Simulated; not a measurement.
# B2GdRh3, PBE +U: a self-consistent calculation at fixed positions

Program: an electronic-structure code (development build), plane waves with its own PAW datasets. The cell matches entry 1510706 of the Crystallography Open Database, at 1.010 times its volume per atom.

## Input

Lengths are in Å, energies in eV and positions fractional. Keys for the starting density, mixing and convergence are left out.

```yaml
crystal:
  lattice:
    - [5.42002526, 0.0, 0.0]
    - [-2.71001263, 4.69388432, 0.0]
    - [0.0, 0.0, 3.12180615]
  atoms:
    - { symbol: B, position: [0.3333, 0.6667, 0.0] }
    - { symbol: B, position: [0.6666, 0.3333, 0.0] }
    - { symbol: Gd, position: [0.0, 0.0, 0.0] }
    - { symbol: Rh, position: [0.5, 0.0, 0.5] }
    - { symbol: Rh, position: [0.5, 0.5, 0.5] }
    - { symbol: Rh, position: [0.0, 0.5, 0.5] }
kpoints:
  mp_grid: { grid: [4, 4, 6], shift: [0.0, 0.0, 0.5] }
magnetization:
  spin_polarized: true
scf:
  occupations: { method: fermi_dirac }
hamiltonian:
  pseudopotentials: { kind: paw }
  xc: pbe
  hubbard:
    projectors: all-electron-ortho-atomic
    sites: [{ species: Gd, l: f, u_eff: 3.55 }]
basis:
  ecutwfc: 420
```

## Result

- Free energy: -28856.7920 eV per cell, -4809.4653 eV per atom (its zero depends on the PAW datasets)
- Energy extrapolated to zero smearing: -28856.7490 eV per cell
- Valence electrons: 75
- k-points at the start of the run: 21
- Spin: collinear
- Total spin moment of the cell: about 7.2 μB

Electrons near each atom are the smooth valence density's integral over a sphere (radii in Å: B 1.15, Gd 1.40, Rh 1.40). The spheres may overlap, only waves up to 11 Å⁻¹ are summed, and the values aren't ionic charges. The spin moments are the program's own, from other spheres that don't overlap.

| Atom | Electrons | Spin moment, μB |
|---|---|---|
| B 1 | 3.00 | -0.01 |
| B 2 | 3.00 | -0.01 |
| Gd 3 | 15.78 | 7.10 |
| Rh 4 | 16.64 | -0.02 |
| Rh 5 | 16.64 | -0.02 |
| Rh 6 | 16.64 | -0.02 |

Eigenvalues of the Hubbard occupation matrices (spin up; spin down):

- Gd 3 4f: 1.00 1.00 1.00 1.00 1.00 1.00 1.00; 0.00 0.01 0.01 0.01 0.01 0.01 0.01

Long-wave Fourier components of the smooth valence density, as its integral over the cell times exp(-iG·r), in electrons:

| h k l | d, Å | Re | Im |
|---|---|---|---|
| 0 1 0 | 4.694 | -2.16 | 0.00 |
| 1 0 0 | 4.694 | -2.16 | 0.00 |
| 1 -1 0 | 4.694 | -2.16 | 0.00 |
| 0 0 1 | 3.122 | -19.5 | 0.00 |
| 1 1 0 | 2.710 | 1.77 | 0.00 |
| 1 -2 0 | 2.710 | 1.77 | 0.00 |
| 2 -1 0 | 2.710 | 1.77 | 0.00 |
| 0 1 1 | 2.599 | 17.3 | 0.00 |
| 0 1 -1 | 2.599 | 17.3 | 0.00 |
| 1 0 1 | 2.599 | 17.3 | 0.00 |
| 1 0 -1 | 2.599 | 17.3 | 0.00 |
| 1 -1 1 | 2.599 | 17.3 | 0.00 |
| 1 -1 -1 | 2.599 | 17.3 | 0.00 |
| 0 2 0 | 2.347 | 32.1 | 0.00 |

This state isn't known to be the ground state.
